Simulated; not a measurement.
# Br6Rh2, a composed functional: a self-consistent calculation at fixed positions

Program: an electronic-structure code (development build), plane waves with its own PAW datasets. The cell is a known structure type with other elements put in, at an estimated volume. It was generated, and needn't be a real material.

## Input

Lengths are in Å, energies in eV and positions fractional. Keys for the starting density, mixing and convergence are left out.

```yaml
crystal:
  lattice:
    - [3.108663, 5.381383, 0.0]
    - [3.108663, -5.381383, 0.0]
    - [2.072167, 0.0, -5.95044]
  atoms:
    - { symbol: Br, position: [0.226, 0.226, 0.781] }
    - { symbol: Br, position: [0.774, 0.774, 0.219] }
    - { symbol: Br, position: [0.425, 0.075, 0.219] }
    - { symbol: Br, position: [0.925, 0.575, 0.781] }
    - { symbol: Br, position: [0.575, 0.925, 0.781] }
    - { symbol: Br, position: [0.075, 0.425, 0.219] }
    - { symbol: Rh, position: [0.167, 0.833, 0.0] }
    - { symbol: Rh, position: [0.833, 0.167, 0.0] }
kpoints:
  mp_grid: { grid: [2, 2, 2], shift: [0, 0, 0] }
magnetization:
  spin_polarized: false
scf:
  occupations: { method: fermi_dirac, width: 0.0198 }
hamiltonian:
  pseudopotentials: { kind: paw }
  xc: { exchange: pbesol, correlation: pbesol, exx: { coeff: 0.259 } }
basis:
  ecutwfc: 420
```

## Result

The hybrid ran on the mesh above. Its free energy and density were then corrected to a 4×4×3 mesh, by adding the change that a PBEsol run showed between the two meshes.

- Free energy: -29235.1770 eV per cell, -3654.3971 eV per atom (its zero depends on the PAW datasets)
- Valence electrons: 76
- k-points at the start of the run: 6
- Spin: not polarised

Electrons near each atom are the smooth valence density's integral over a sphere (radii in Å: Br 1.40, Rh 1.40). The spheres may overlap, only waves up to 11 Å⁻¹ are summed, and the values aren't ionic charges.

| Atom | Electrons |
|---|---|
| Br 1 | 6.21 |
| Br 2 | 6.21 |
| Br 3 | 6.22 |
| Br 4 | 6.22 |
| Br 5 | 6.22 |
| Br 6 | 6.22 |
| Rh 7 | 16.60 |
| Rh 8 | 16.60 |

Long-wave Fourier components of the smooth valence density, as its integral over the cell times exp(-iG·r), in electrons:

| h k l | d, Å | Re | Im |
|---|---|---|---|
| 0 0 1 | 5.950 | 36.2 | 0.00 |
| 1 -1 0 | 5.381 | -16.3 | 0.00 |
| 0 1 0 | 5.154 | 15.7 | 0.00 |
| 1 0 0 | 5.154 | 15.7 | 0.00 |
| 0 1 1 | 4.610 | 14.6 | 0.00 |
| 1 0 1 | 4.610 | 14.6 | 0.00 |
| 1 -1 1 | 3.991 | -13.1 | 0.00 |
| 1 -1 -1 | 3.991 | -13.1 | 0.00 |
| 0 1 -1 | 3.436 | 11.2 | 0.00 |
| 1 0 -1 | 3.436 | 11.2 | 0.00 |
| 1 1 1 | 3.062 | 20.0 | 0.00 |
| 1 -2 0 | 3.061 | -20.8 | 0.00 |
| 2 -1 0 | 3.061 | -20.8 | 0.00 |
| 0 1 2 | 2.975 | 9.85 | 0.00 |

This state isn't known to be the ground state.
